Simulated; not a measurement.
# ThCl6Cs2, r2SCAN: a self-consistent calculation at fixed positions

Program: an electronic-structure code (development build), plane waves with its own PAW datasets. The cell is a known structure type with other elements put in, at an estimated volume, with no exact symmetry. It was generated, and needn't be a real material.

## Input

Lengths are in Å, energies in eV and positions fractional. Keys for the starting density, mixing and convergence are left out.

```yaml
crystal:
  lattice:
    - [7.82612403, -0.01351378, 0.05718964]
    - [-3.92476537, 6.75568279, -0.0219006]
    - [0.04535243, 0.00612968, 6.23300932]
  atoms:
    - { symbol: Th, position: [0.001893, 0.009876, 0.012198] }
    - { symbol: Cl, position: [0.191801, 0.821342, 0.234867] }
    - { symbol: Cl, position: [0.197098, 0.37127, 0.266872] }
    - { symbol: Cl, position: [0.63926, 0.832849, 0.253492] }
    - { symbol: Cl, position: [0.831409, 0.176645, 0.748099] }
    - { symbol: Cl, position: [0.371765, 0.176448, 0.732747] }
    - { symbol: Cl, position: [0.852171, 0.637109, 0.738456] }
    - { symbol: Cs, position: [0.343141, 0.661617, 0.737853] }
    - { symbol: Cs, position: [0.65749, 0.346729, 0.272323] }
kpoints:
  mp_grid: { grid: [3, 3, 3], shift: [0.0, 0.5, 0.0] }
magnetization:
  spin_polarized: false
scf:
  occupations: { method: fermi_dirac, width: 0.0166 }
  lower_state_search: "off"
hamiltonian:
  pseudopotentials: { kind: paw }
  xc: r2scan
basis:
  ecutwfc: 500
```

## Result

- Free energy: -31138.3232 eV per cell, -3459.8137 eV per atom (its zero depends on the PAW datasets)
- Energy extrapolated to zero smearing: -31138.3232 eV per cell
- Valence electrons: 72
- k-points at the start of the run: 14
- Spin: not polarised

Electrons near each atom are the smooth valence density's integral over a sphere (radii in Å: Th 1.40, Cl 1.28, Cs 1.40). The spheres may overlap, only waves up to 11 Å⁻¹ are summed, and the values aren't ionic charges.

| Atom | Electrons |
|---|---|
| Th 1 | 8.22 |
| Cl 2 | 6.18 |
| Cl 3 | 6.18 |
| Cl 4 | 6.19 |
| Cl 5 | 6.19 |
| Cl 6 | 6.17 |
| Cl 7 | 6.17 |
| Cs 8 | 6.67 |
| Cs 9 | 6.67 |

Long-wave Fourier components of the smooth valence density, as its integral over the cell times exp(-iG·r), in electrons:

| h k l | d, Å | Re | Im |
|---|---|---|---|
| 1 -1 0 | 6.780 | 4.14 | 0.26 |
| 1 0 0 | 6.760 | 4.04 | -1.12 |
| 0 1 0 | 6.749 | 4.29 | -0.26 |
| 0 0 1 | 6.232 | 5.71 | -0.52 |
| 1 -1 1 | 4.615 | 8.04 | -0.87 |
| 1 0 1 | 4.614 | 5.50 | 1.01 |
| 0 1 1 | 4.583 | 9.86 | 0.56 |
| 0 1 -1 | 4.574 | 5.71 | 1.22 |
| 1 -1 -1 | 4.562 | 4.25 | 1.98 |
| 1 0 -1 | 4.551 | 9.48 | -1.65 |
| 2 -1 0 | 3.913 | 5.55 | -0.41 |
| 1 -2 0 | 3.906 | 5.82 | 3.04 |
| 1 1 0 | 3.895 | 5.76 | 0.96 |
| 2 -2 0 | 3.390 | -14.8 | 2.24 |

This state isn't known to be the ground state.
